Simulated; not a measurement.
# Gd4Mn4S4, PBE +U: a self-consistent calculation at fixed positions

Program: an electronic-structure code (development build), plane waves with its own PAW datasets. The cell is a known structure type with other elements put in, at an estimated volume. It was generated, and needn't be a real material.

## Input

Lengths are in Å, energies in eV and positions fractional. Keys for the starting density, mixing and convergence are left out.

```yaml
crystal:
  lattice:
    - [4.0905305, 0.0, 0.0]
    - [0.0, 4.0905305, 0.0]
    - [0.0, 0.0, 14.58575666]
  atoms:
    - { symbol: Gd, position: [0.25, 0.25, 0.3305], spin: 4.9 }
    - { symbol: Gd, position: [0.25, 0.25, 0.8305], spin: 4.9 }
    - { symbol: Gd, position: [0.75, 0.75, 0.1695], spin: 4.9 }
    - { symbol: Gd, position: [0.75, 0.75, 0.6695], spin: 4.9 }
    - { symbol: Mn, position: [0.75, 0.25, 0.0], spin: 3.15 }
    - { symbol: Mn, position: [0.75, 0.25, 0.5], spin: 3.15 }
    - { symbol: Mn, position: [0.25, 0.75, 0.0], spin: 3.15 }
    - { symbol: Mn, position: [0.25, 0.75, 0.5], spin: 3.15 }
    - { symbol: S, position: [0.25, 0.25, 0.11] }
    - { symbol: S, position: [0.25, 0.25, 0.61] }
    - { symbol: S, position: [0.75, 0.75, 0.39] }
    - { symbol: S, position: [0.75, 0.75, 0.89] }
  symmetry: { detect: false, time_reversal: true }
kpoints:
  mp_grid: { grid: [5, 5, 2], shift: [0.0, 0.0, 0.0] }
magnetization:
  spin_polarized: true
scf:
  occupations: { method: fermi_dirac, width: 0.0492 }
hamiltonian:
  pseudopotentials: { kind: paw }
  xc: pbe
  hubbard:
    projectors: all-electron-ortho-atomic
    sites:
      - { species: Gd, l: f, u_eff: 7.11 }
      - { species: Mn, l: d, u_eff: 2.37 }
      - { species: S, l: p, u_eff: 0.0 }
    v: [{ species: [Gd, S], l: [f, p], v: 1.33, r_cut: 3.624 }]
basis:
  ecutwfc: 420
```

## Result

- Free energy: -56535.2331 eV per cell, -4711.2694 eV per atom (its zero depends on the PAW datasets)
- Energy extrapolated to zero smearing: -56535.2054 eV per cell
- Valence electrons: 156
- k-points at the start of the run: 26
- Spin: collinear
- Total spin moment of the cell: about 0.0 μB

Electrons near each atom are the smooth valence density's integral over a sphere (radii in Å: Gd 1.40, Mn 1.40, S 1.32). The spheres may overlap, only waves up to 11 Å⁻¹ are summed, and the values aren't ionic charges. The spin moments are the program's own, from other spheres that don't overlap.

| Atom | Electrons | Spin moment, μB |
|---|---|---|
| Gd 1 | 15.72 | -7.32 |
| Gd 2 | 15.72 | 7.32 |
| Gd 3 | 15.72 | 7.32 |
| Gd 4 | 15.72 | -7.32 |
| Mn 5 | 14.21 | -3.74 |
| Mn 6 | 14.21 | 3.74 |
| Mn 7 | 14.21 | -3.74 |
| Mn 8 | 14.21 | 3.74 |
| S 9 | 5.38 | -0.02 |
| S 10 | 5.38 | 0.02 |
| S 11 | 5.38 | 0.02 |
| S 12 | 5.38 | -0.02 |

Long-wave Fourier components of the smooth valence density, as its integral over the cell times exp(-iG·r), in electrons:

| h k l | d, Å | Re | Im |
|---|---|---|---|
| 0 0 2 | 7.293 | 25.6 | 0.00 |
| 0 0 4 | 3.646 | 12.5 | 0.00 |
| 0 1 2 | 3.568 | 27.2 | 0.00 |
| 0 1 -2 | 3.568 | -27.2 | 0.00 |
| 1 0 2 | 3.568 | 27.2 | 0.00 |
| 1 0 -2 | 3.568 | -27.2 | 0.00 |
| 1 1 0 | 2.892 | -9.45 | 0.00 |
| 1 -1 0 | 2.892 | 9.45 | 0.00 |
| 0 1 4 | 2.722 | -37.0 | 0.00 |
| 0 1 -4 | 2.722 | 37.0 | 0.00 |
| 1 0 4 | 2.722 | -37.0 | 0.00 |
| 1 0 -4 | 2.722 | 37.0 | 0.00 |
| 1 1 2 | 2.689 | 56.7 | 0.00 |
| 1 1 -2 | 2.689 | 56.7 | 0.00 |

This state isn't known to be the ground state.
